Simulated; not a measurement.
# Rh3In3Tm3, PBE: a self-consistent calculation at fixed positions

Program: an electronic-structure code (development build), plane waves with its own PAW datasets. The cell is strained, with displaced atoms. It was generated, and needn't be a real material.

## Input

Lengths are in Å, energies in eV and positions fractional. Keys for the starting density, mixing and convergence are left out.

```yaml
crystal:
  lattice:
    - [3.637725, 6.355721, 0.006706]
    - [-3.728996, 6.408416, -0.028399]
    - [0.017876, -0.006377, 3.783537]
  atoms:
    - { symbol: Rh, position: [0.003723, 0.003417, 0.477728] }
    - { symbol: In, position: [0.748165, 0.268383, 0.030107] }
    - { symbol: In, position: [0.253449, 0.00184, 0.033663] }
    - { symbol: In, position: [0.002068, 0.726826, 0.98654] }
    - { symbol: Tm, position: [0.404525, 0.594503, 0.488602] }
    - { symbol: Tm, position: [0.5909, 0.998578, 0.502602] }
    - { symbol: Tm, position: [0.999616, 0.396426, 0.51731] }
    - { symbol: Rh, position: [0.330671, 0.324975, 0.980983] }
    - { symbol: Rh, position: [0.659692, 0.664387, 0.98345] }
kpoints:
  mp_grid: { grid: [3, 3, 5], shift: [0.0, 0.5, 0.5] }
magnetization:
  spin_polarized: false
scf:
  occupations: { method: fermi_dirac }
  lower_state_search: "off"
hamiltonian:
  pseudopotentials: { kind: paw }
  xc: pbe
basis:
  ecutwfc: 420
```

## Result

- Free energy: -74741.2746 eV per cell, -8304.5861 eV per atom (its zero depends on the PAW datasets)
- Energy extrapolated to zero smearing: -74740.6997 eV per cell
- Valence electrons: 159
- k-points at the start of the run: 23
- Spin: not polarised

Electrons near each atom are the smooth valence density's integral over a sphere (radii in Å: Rh 1.40, In 1.40, Tm 1.40). The spheres may overlap, only waves up to 11 Å⁻¹ are summed, and the values aren't ionic charges.

| Atom | Electrons |
|---|---|
| Rh 1 | 16.48 |
| In 2 | 11.74 |
| In 3 | 11.80 |
| In 4 | 11.66 |
| Tm 5 | 20.99 |
| Tm 6 | 20.97 |
| Tm 7 | 21.03 |
| Rh 8 | 16.33 |
| Rh 9 | 16.35 |

Long-wave Fourier components of the smooth valence density, as its integral over the cell times exp(-iG·r), in electrons:

| h k l | d, Å | Re | Im |
|---|---|---|---|
| 0 1 0 | 6.420 | -4.10 | -1.78 |
| 1 1 0 | 6.382 | -4.06 | -4.37 |
| 1 0 0 | 6.341 | -3.27 | -1.43 |
| 0 0 1 | 3.783 | -13.7 | -0.85 |
| 1 2 0 | 3.707 | 1.57 | 17.5 |
| 1 -1 0 | 3.683 | 4.96 | 17.6 |
| 2 1 0 | 3.662 | 7.30 | -16.9 |
| 0 1 -1 | 3.274 | -6.14 | 5.17 |
| 1 1 -1 | 3.259 | -4.06 | 7.43 |
| 1 0 1 | 3.258 | -5.06 | 0.54 |
| 1 1 1 | 3.250 | -7.52 | -7.21 |
| 0 1 1 | 3.245 | -6.70 | -4.19 |
| 1 0 -1 | 3.240 | -3.37 | -0.14 |
| 0 2 0 | 3.210 | 18.7 | -1.06 |

This state isn't known to be the ground state.
